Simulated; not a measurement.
# ThB6, a composed functional: a self-consistent calculation at fixed positions

Program: an electronic-structure code (development build), plane waves with its own PAW datasets. The cell is a known structure type with other elements put in, at an estimated volume. It was generated, and needn't be a real material.

## Input

Lengths are in Å, energies in eV and positions fractional. Keys for the starting density, mixing and convergence are left out.

```yaml
crystal:
  lattice:
    - [4.1641, 0.0, 0.0]
    - [0.0, 4.1641, 0.0]
    - [0.0, 0.0, 4.1641]
  atoms:
    - { symbol: Th, position: [0.0, 0.0, 0.0] }
    - { symbol: B, position: [0.5, 0.5, 0.207] }
    - { symbol: B, position: [0.5, 0.5, 0.793] }
    - { symbol: B, position: [0.207, 0.5, 0.5] }
    - { symbol: B, position: [0.793, 0.5, 0.5] }
    - { symbol: B, position: [0.5, 0.207, 0.5] }
    - { symbol: B, position: [0.5, 0.793, 0.5] }
kpoints:
  mp_grid: { grid: [4, 4, 4], shift: [0.5, 0.5, 0.5] }
magnetization:
  spin_polarized: false
scf:
  occupations: { method: methfessel_paxton, width: 0.1646 }
  lower_state_search: "off"
hamiltonian:
  pseudopotentials: { kind: paw }
  xc: { exchange: r2scan, correlation: pbesol }
basis:
  ecutwfc: 500
```

## Result

- Free energy: -14206.9778 eV per cell, -2029.5683 eV per atom (its zero depends on the PAW datasets)
- Energy extrapolated to zero smearing: -14206.9711 eV per cell
- Valence electrons: 30
- k-points at the start of the run: 4
- Spin: not polarised

Electrons near each atom are the smooth valence density's integral over a sphere (radii in Å: Th 1.40, B 1.15). The spheres may overlap, only waves up to 11 Å⁻¹ are summed, and the values aren't ionic charges.

| Atom | Electrons |
|---|---|
| Th 1 | 8.49 |
| B 2 | 3.68 |
| B 3 | 3.68 |
| B 4 | 3.68 |
| B 5 | 3.68 |
| B 6 | 3.68 |
| B 7 | 3.68 |

Long-wave Fourier components of the smooth valence density, as its integral over the cell times exp(-iG·r), in electrons:

| h k l | d, Å | Re | Im |
|---|---|---|---|
| 0 0 1 | 4.164 | -0.78 | 0.00 |
| 0 1 0 | 4.164 | -0.78 | 0.00 |
| 1 0 0 | 4.164 | -0.78 | 0.00 |
| 0 1 1 | 2.945 | 4.91 | 0.00 |
| 0 1 -1 | 2.945 | 4.91 | 0.00 |
| 1 0 1 | 2.945 | 4.91 | 0.00 |
| 1 0 -1 | 2.945 | 4.91 | 0.00 |
| 1 1 0 | 2.945 | 4.91 | 0.00 |
| 1 -1 0 | 2.945 | 4.91 | 0.00 |
| 1 1 1 | 2.404 | 3.78 | 0.00 |
| 1 1 -1 | 2.404 | 3.78 | 0.00 |
| 1 -1 1 | 2.404 | 3.78 | 0.00 |
| 1 -1 -1 | 2.404 | 3.78 | 0.00 |
| 0 0 2 | 2.082 | 2.75 | 0.00 |

This state isn't known to be the ground state.
